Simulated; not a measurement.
# MoH4, r2SCAN: a self-consistent calculation at fixed positions

Program: an electronic-structure code (development build), plane waves with its own PAW datasets. The system is an isolated atom, molecule or cluster in a periodic box.

## Input

Lengths are in Å, energies in eV and positions fractional. Keys for the starting density, mixing and convergence are left out.

```yaml
crystal:
  lattice:
    - [10.616968, 0.0, 0.0]
    - [0.0, 10.616968, 0.0]
    - [0.0, 0.0, 10.616968]
  atoms:
    - { symbol: Mo, position: [0.5, 0.5, 0.5] }
    - { symbol: H, position: [0.591256281, 0.591256281, 0.591256281] }
    - { symbol: H, position: [0.591256281, 0.408743719, 0.408743719] }
    - { symbol: H, position: [0.408743719, 0.591256281, 0.408743719] }
    - { symbol: H, position: [0.408743719, 0.408743719, 0.591256281] }
kpoints:
  mp_grid: { grid: [1, 1, 1], shift: [0.0, 0.0, 0.0] }
magnetization:
  spin_polarized: false
scf:
  occupations: { method: fermi_dirac, width: 0.0117 }
  lower_state_search: "off"
hamiltonian:
  pseudopotentials: { kind: paw }
  xc: r2scan
basis:
  ecutwfc: 500
```

## Result

- Free energy: -5025.1797 eV per cell, -1005.0359 eV per atom (its zero depends on the PAW datasets)
- Energy extrapolated to zero smearing: -5025.1634 eV per cell
- Valence electrons: 18
- k-points at the start of the run: 1
- Spin: not polarised

Electrons near each atom are the smooth valence density's integral over a sphere (radii in Å: Mo 1.40, H 0.66). The spheres may overlap, only waves up to 11 Å⁻¹ are summed, and the values aren't ionic charges.

| Atom | Electrons |
|---|---|
| Mo 1 | 12.72 |
| H 2 | 0.71 |
| H 3 | 0.71 |
| H 4 | 0.71 |
| H 5 | 0.71 |

Long-wave Fourier components of the smooth valence density, as its integral over the cell times exp(-iG·r), in electrons:

| h k l | d, Å | Re | Im |
|---|---|---|---|
| 0 0 1 | 10.617 | -16.4 | 0.00 |
| 0 1 0 | 10.617 | -16.4 | 0.00 |
| 1 0 0 | 10.617 | -16.4 | 0.00 |
| 0 1 1 | 7.507 | 15.1 | 0.00 |
| 0 1 -1 | 7.507 | 15.1 | 0.00 |
| 1 0 1 | 7.507 | 15.1 | 0.00 |
| 1 0 -1 | 7.507 | 15.1 | 0.00 |
| 1 1 0 | 7.507 | 15.1 | 0.00 |
| 1 -1 0 | 7.507 | 15.1 | 0.00 |
| 1 1 1 | 6.130 | -14.0 | -0.69 |
| 1 1 -1 | 6.130 | -14.0 | 0.69 |
| 1 -1 1 | 6.130 | -14.0 | 0.69 |
| 1 -1 -1 | 6.130 | -14.0 | -0.69 |
| 0 0 2 | 5.309 | 12.7 | 0.00 |

This state isn't known to be the ground state.
